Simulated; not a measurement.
# SeBr2, a composed functional: a self-consistent calculation at fixed positions

Program: an electronic-structure code (development build), plane waves with its own PAW datasets. The system is an isolated atom, molecule or cluster in a periodic box.

## Input

Lengths are in Å, energies in eV and positions fractional. Keys for the starting density, mixing and convergence are left out.

```yaml
crystal:
  lattice:
    - [13.331832, 0.0, 0.0]
    - [0.0, 13.331832, 0.0]
    - [0.0, 0.0, 13.331832]
  atoms:
    - { symbol: Se, position: [0.5, 0.5, 0.5] }
    - { symbol: Br, position: [0.634024008, 0.5, 0.592976545] }
    - { symbol: Br, position: [0.365975992, 0.5, 0.592976545] }
kpoints:
  mp_grid: { grid: [1, 1, 1], shift: [0, 0, 0] }
magnetization:
  spin_polarized: false
scf:
  occupations: { method: fermi_dirac }
hamiltonian:
  pseudopotentials: { kind: paw }
  xc:
    exchange: pbe
    correlation: pbe
    exx: { coeff: 0.32, omega: 0.332 }
basis:
  ecutwfc: 420
```

## Result

- Free energy: -11041.4883 eV per cell, -3680.4961 eV per atom (its zero depends on the PAW datasets)
- Valence electrons: 30
- k-points at the start of the run: 1
- Spin: not polarised

Electrons near each atom are the smooth valence density's integral over a sphere (radii in Å: Se 1.40, Br 1.40). The spheres may overlap, only waves up to 11 Å⁻¹ are summed, and the values aren't ionic charges.

| Atom | Electrons |
|---|---|
| Se 1 | 15.25 |
| Br 2 | 6.19 |
| Br 3 | 6.19 |

Long-wave Fourier components of the smooth valence density, as its integral over the cell times exp(-iG·r), in electrons:

| h k l | d, Å | Re | Im |
|---|---|---|---|
| 0 0 1 | 13.332 | -26.8 | 7.39 |
| 0 1 0 | 13.332 | -28.9 | 0.00 |
| 1 0 0 | 13.332 | -24.5 | 0.00 |
| 0 1 1 | 9.427 | 25.8 | -7.04 |
| 0 1 -1 | 9.427 | 25.8 | 7.04 |
| 1 0 1 | 9.427 | 22.3 | -4.74 |
| 1 0 -1 | 9.427 | 22.3 | 4.74 |
| 1 1 0 | 9.427 | 23.7 | 0.00 |
| 1 -1 0 | 9.427 | 23.7 | 0.00 |
| 1 1 1 | 7.697 | -21.6 | 4.52 |
| 1 1 -1 | 7.697 | -21.6 | -4.52 |
| 1 -1 1 | 7.697 | -21.6 | 4.52 |
| 1 -1 -1 | 7.697 | -21.6 | -4.52 |
| 0 0 2 | 6.666 | 19.2 | -10.7 |

This state isn't known to be the ground state.
